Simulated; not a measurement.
# Fe2Ta, HSE06: a self-consistent calculation at fixed positions

Program: an electronic-structure code (development build), plane waves with its own PAW datasets. The cell is a known structure type with other elements put in, at an estimated volume. It was generated, and needn't be a real material.

## Input

Lengths are in Å, energies in eV and positions fractional. Keys for the starting density, mixing and convergence are left out.

```yaml
crystal:
  lattice:
    - [0.0, 0.0, 3.64651465]
    - [2.78636066, 0.0, 0.0]
    - [1.39318033, 4.03954906, -1.82325733]
  atoms:
    - { symbol: Fe, position: [0.339, 0.661, 0.678] }
    - { symbol: Fe, position: [0.661, 0.339, 0.322] }
    - { symbol: Ta, position: [0.0, 0.0, 0.0] }
kpoints:
  mp_grid: { grid: [3, 4, 3], shift: [0, 0, 0] }
magnetization:
  spin_polarized: false
scf:
  occupations: { method: cold, width: 0.1937 }
hamiltonian:
  pseudopotentials: { kind: paw }
  xc: hse06
basis:
  ecutwfc: 420
```

## Result

The hybrid ran on the mesh above. Its free energy and density were then corrected to a 5×7×5 mesh, by adding the change that a PBE run showed between the two meshes.

- Free energy: -18886.9001 eV per cell, -6295.6334 eV per atom (its zero depends on the PAW datasets)
- Valence electrons: 45
- k-points at the start of the run: 14
- Spin: not polarised

Electrons near each atom are the smooth valence density's integral over a sphere (radii in Å: Fe 1.40, Ta 1.40). The spheres may overlap, only waves up to 11 Å⁻¹ are summed, and the values aren't ionic charges.

| Atom | Electrons |
|---|---|
| Fe 1 | 15.97 |
| Fe 2 | 15.97 |
| Ta 3 | 11.40 |

Long-wave Fourier components of the smooth valence density, as the integral over the cell of the density times exp(-iG·r), in electrons:

| h k l | d, Å | Re | Im |
|---|---|---|---|
| 0 0 1 | 4.040 | -2.77 | 0.00 |
| 1 0 -1 | 3.324 | -5.59 | 0.00 |
| 1 0 0 | 3.324 | -5.59 | 0.00 |
| 0 1 0 | 2.634 | -5.81 | 0.00 |
| 0 1 1 | 2.634 | -5.80 | 0.00 |
| 1 -1 -1 | 2.214 | 22.5 | 0.00 |
| 1 1 0 | 2.214 | 22.5 | 0.00 |
| 1 0 1 | 2.166 | 21.8 | 0.00 |
| 1 0 -2 | 2.166 | 21.8 | 0.00 |
| 0 0 2 | 2.020 | -6.94 | 0.00 |
| 1 1 1 | 1.942 | -3.87 | 0.00 |
| 1 1 -1 | 1.942 | -3.87 | 0.00 |
| 1 -1 0 | 1.942 | -3.87 | 0.00 |
| 1 -1 -2 | 1.942 | -3.87 | 0.00 |

This state isn't known to be the ground state. Spin polarisation was switched off, and a magnetic state may lie much lower.
